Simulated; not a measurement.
# O2Na5SNi, PBE: a self-consistent calculation at fixed positions

Program: an electronic-structure code (development build), plane waves with its own PAW datasets. The cell is a slab in vacuum. It was generated, and needn't be a real material.

## Input

Lengths are in Å, energies in eV and positions fractional. Keys for the starting density, mixing and convergence are left out.

```yaml
crystal:
  lattice:
    - [4.641195, 0.0, 0.0]
    - [0.016165, 4.453302, 0.0]
    - [0.0, 0.0, 20.5283]
  atoms:
    - { symbol: O, position: [0.114352, 0.077833, 0.326609] }
    - { symbol: O, position: [0.066932, 0.035738, 0.159412] }
    - { symbol: Na, position: [0.109232, 0.570748, 0.344666] }
    - { symbol: Na, position: [0.629516, 0.086541, 0.340052] }
    - { symbol: Na, position: [0.055294, 0.52049, 0.145659] }
    - { symbol: Na, position: [0.559593, 0.039168, 0.137274] }
    - { symbol: S, position: [0.52645, 0.510582, 0.04553] }
    - { symbol: Na, position: [0.017544, 0.011876, 0.050576] }
    - { symbol: Ni, position: [0.086205, 0.061994, 0.239575], spin: 2.0 }
kpoints:
  mp_grid: { grid: [4, 4, 1], shift: [0.5, 0.5, 0.0] }
magnetization:
  spin_polarized: true
scf:
  occupations: { method: cold, width: 0.1682 }
hamiltonian:
  pseudopotentials: { kind: paw }
  xc: pbe
basis:
  ecutwfc: 420
```

## Result

- Free energy: -15311.0941 eV per cell, -1701.2327 eV per atom (its zero depends on the PAW datasets)
- Energy extrapolated to zero smearing: -15311.0944 eV per cell
- Valence electrons: 81
- k-points at the start of the run: 8
- Spin: collinear
- Total spin moment of the cell: about 1.6 μB

Electrons near each atom are the smooth valence density's integral over a sphere (radii in Å: O 0.95, Na 1.40, S 1.32, Ni 1.38). The spheres may overlap, only waves up to 11 Å⁻¹ are summed, and the values aren't ionic charges. The spin moments are the program's own, from other spheres that don't overlap.

| Atom | Electrons | Spin moment, μB |
|---|---|---|
| O 1 | 5.63 | 0.11 |
| O 2 | 5.75 | 0.20 |
| Na 3 | 8.38 | 0.00 |
| Na 4 | 8.33 | 0.00 |
| Na 5 | 8.44 | 0.00 |
| Na 6 | 8.38 | 0.00 |
| S 7 | 5.14 | 0.22 |
| Na 8 | 8.25 | 0.00 |
| Ni 9 | 18.59 | 0.85 |

Long-wave Fourier components of the smooth valence density, as its integral over the cell times exp(-iG·r), in electrons:

| h k l | d, Å | Re | Im |
|---|---|---|---|
| 0 0 1 | 20.528 | 17.3 | -61.3 |
| 0 0 2 | 10.264 | -21.9 | -12.1 |
| 0 0 3 | 6.843 | 6.60 | -4.54 |
| 0 0 4 | 5.132 | -10.7 | -13.9 |
| 1 0 0 | 4.641 | 26.5 | -13.2 |
| 1 0 1 | 4.527 | -8.73 | -23.3 |
| 1 0 -1 | 4.527 | 16.3 | 23.1 |
| 0 1 0 | 4.453 | 27.2 | -11.5 |
| 0 1 1 | 4.352 | -5.51 | -24.0 |
| 0 1 -1 | 4.352 | 15.5 | 23.2 |
| 1 0 2 | 4.229 | -16.2 | 6.30 |
| 1 0 -2 | 4.229 | -15.3 | 14.5 |
| 0 0 5 | 4.106 | -4.28 | 11.7 |
| 0 1 2 | 4.085 | -16.0 | 2.70 |

This state isn't known to be the ground state.
